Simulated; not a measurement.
# Pt4As8, PBE: a self-consistent calculation at fixed positions

Program: an electronic-structure code (development build), plane waves with its own PAW datasets. The cell matches entry 9016130 of the Crystallography Open Database, at 0.998 times its volume per atom.

## Input

Lengths are in Å, energies in eV and positions fractional. Keys for the starting density, mixing and convergence are left out.

```yaml
crystal:
  lattice:
    - [5.96190575, 0.0, 0.0]
    - [0.0, 5.96190575, 0.0]
    - [0.0, 0.0, 5.96190575]
  atoms:
    - { symbol: Pt, position: [0.0, 0.0, 0.0] }
    - { symbol: Pt, position: [0.5, 0.0, 0.5] }
    - { symbol: Pt, position: [0.5, 0.5, 0.0] }
    - { symbol: Pt, position: [0.0, 0.5, 0.5] }
    - { symbol: As, position: [0.383, 0.383, 0.383] }
    - { symbol: As, position: [0.117, 0.617, 0.883] }
    - { symbol: As, position: [0.883, 0.117, 0.617] }
    - { symbol: As, position: [0.617, 0.883, 0.117] }
    - { symbol: As, position: [0.617, 0.617, 0.617] }
    - { symbol: As, position: [0.883, 0.383, 0.117] }
    - { symbol: As, position: [0.117, 0.883, 0.383] }
    - { symbol: As, position: [0.383, 0.117, 0.883] }
kpoints:
  mp_grid: { grid: [3, 3, 3], shift: [0.5, 0.5, 0.5] }
magnetization:
  spin_polarized: false
scf:
  occupations: { method: fermi_dirac }
hamiltonian:
  pseudopotentials: { kind: paw }
  xc: pbe
basis:
  ecutwfc: 420
```

## Result

- Free energy: -88947.1864 eV per cell, -7412.2655 eV per atom (its zero depends on the PAW datasets)
- Energy extrapolated to zero smearing: -88947.1823 eV per cell
- Valence electrons: 192
- k-points at the start of the run: 4
- Spin: not polarised

Electrons near each atom are the smooth valence density's integral over a sphere (radii in Å: Pt 1.40, As 1.40). The spheres may overlap, only waves up to 11 Å⁻¹ are summed, and the values aren't ionic charges.

| Atom | Electrons |
|---|---|
| Pt 1 | 17.30 |
| Pt 2 | 17.30 |
| Pt 3 | 17.30 |
| Pt 4 | 17.30 |
| As 5 | 14.30 |
| As 6 | 14.30 |
| As 7 | 14.30 |
| As 8 | 14.30 |
| As 9 | 14.30 |
| As 10 | 14.30 |
| As 11 | 14.30 |
| As 12 | 14.30 |

Long-wave Fourier components of the smooth valence density, as its integral over the cell times exp(-iG·r), in electrons:

| h k l | d, Å | Re | Im |
|---|---|---|---|
| 1 1 1 | 3.442 | 13.0 | 0.00 |
| 1 1 -1 | 3.442 | 13.0 | 0.00 |
| 1 -1 1 | 3.442 | 13.0 | 0.00 |
| 1 -1 -1 | 3.442 | 13.0 | 0.00 |
| 0 0 2 | 2.981 | 51.2 | 0.00 |
| 0 2 0 | 2.981 | 51.2 | 0.00 |
| 2 0 0 | 2.981 | 51.2 | 0.00 |
| 0 2 1 | 2.666 | 49.2 | 0.00 |
| 0 2 -1 | 2.666 | -49.2 | 0.00 |
| 1 0 2 | 2.666 | 49.2 | 0.00 |
| 1 0 -2 | 2.666 | -49.2 | 0.00 |
| 2 1 0 | 2.666 | 49.2 | 0.00 |
| 2 -1 0 | 2.666 | -49.2 | 0.00 |
| 1 1 2 | 2.434 | -34.0 | 0.00 |

This state isn't known to be the ground state.
